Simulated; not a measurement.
# BrBi2O4Yb, r2SCAN: a self-consistent calculation at fixed positions

Program: an electronic-structure code (development build), plane waves with its own PAW datasets. The cell matches entry 1526529 of the Crystallography Open Database, at 0.983 times its volume per atom.

## Input

Lengths are in Å, energies in eV and positions fractional. Keys for the starting density, mixing and convergence are left out.

```yaml
crystal:
  lattice:
    - [3.82687958, 0.0, 0.0]
    - [0.0, 3.82687958, 0.0]
    - [0.0, 0.0, 9.07776522]
  atoms:
    - { symbol: Br, position: [0.0, 0.0, 0.5] }
    - { symbol: Bi, position: [0.5, 0.5, 0.7293] }
    - { symbol: Bi, position: [0.5, 0.5, 0.2707] }
    - { symbol: O, position: [0.5, 0.0, 0.851] }
    - { symbol: O, position: [0.0, 0.5, 0.851] }
    - { symbol: O, position: [0.5, 0.0, 0.149] }
    - { symbol: O, position: [0.0, 0.5, 0.149] }
    - { symbol: Yb, position: [0.0, 0.0, 0.0], spin: 3.04 }
kpoints:
  mp_grid: { grid: [5, 5, 2], shift: [0.5, 0.5, 0.5] }
magnetization:
  spin_polarized: true
scf:
  occupations: { method: fermi_dirac, width: 0.011 }
  lower_state_search: "off"
hamiltonian:
  pseudopotentials: { kind: paw }
  xc: r2scan
basis:
  ecutwfc: 500
```

## Result

- Free energy: -43701.0108 eV per cell, -5462.6264 eV per atom (its zero depends on the PAW datasets)
- Valence electrons: 85
- Spin: collinear
- Total spin moment of the cell: about -1.0 μB

Electrons near each atom are the smooth valence density's integral over a sphere (radii in Å: Br 1.40, Bi 1.40, O 0.95, Yb 1.40). The spheres may overlap, only waves up to 11 Å⁻¹ are summed, and the values aren't ionic charges. The spin moments are the program's own, from other spheres that don't overlap.

| Atom | Electrons | Spin moment, μB |
|---|---|---|
| Br 1 | 6.12 | 0.00 |
| Bi 2 | 12.76 | 0.00 |
| Bi 3 | 12.76 | 0.00 |
| O 4 | 5.75 | -0.02 |
| O 5 | 5.75 | -0.02 |
| O 6 | 5.75 | -0.02 |
| O 7 | 5.75 | -0.02 |
| Yb 8 | 21.99 | -0.91 |

Long-wave Fourier components of the smooth valence density, as its integral over the cell times exp(-iG·r), in electrons:

| h k l | d, Å | Re | Im |
|---|---|---|---|
| 0 0 1 | 9.078 | 26.6 | 0.00 |
| 0 0 2 | 4.539 | -2.77 | 0.00 |
| 0 1 0 | 3.827 | 3.28 | 0.00 |
| 1 0 0 | 3.827 | 3.28 | 0.00 |
| 0 1 1 | 3.526 | 16.5 | 0.00 |
| 0 1 -1 | 3.526 | 16.5 | 0.00 |
| 1 0 1 | 3.526 | 16.5 | 0.00 |
| 1 0 -1 | 3.526 | 16.5 | 0.00 |
| 0 0 3 | 3.026 | 2.26 | 0.00 |
| 0 1 2 | 2.926 | 33.6 | 0.00 |
| 0 1 -2 | 2.926 | 33.6 | 0.00 |
| 1 0 2 | 2.926 | 33.6 | 0.00 |
| 1 0 -2 | 2.926 | 33.6 | 0.00 |
| 1 1 0 | 2.706 | 14.6 | 0.00 |

This state isn't known to be the ground state.
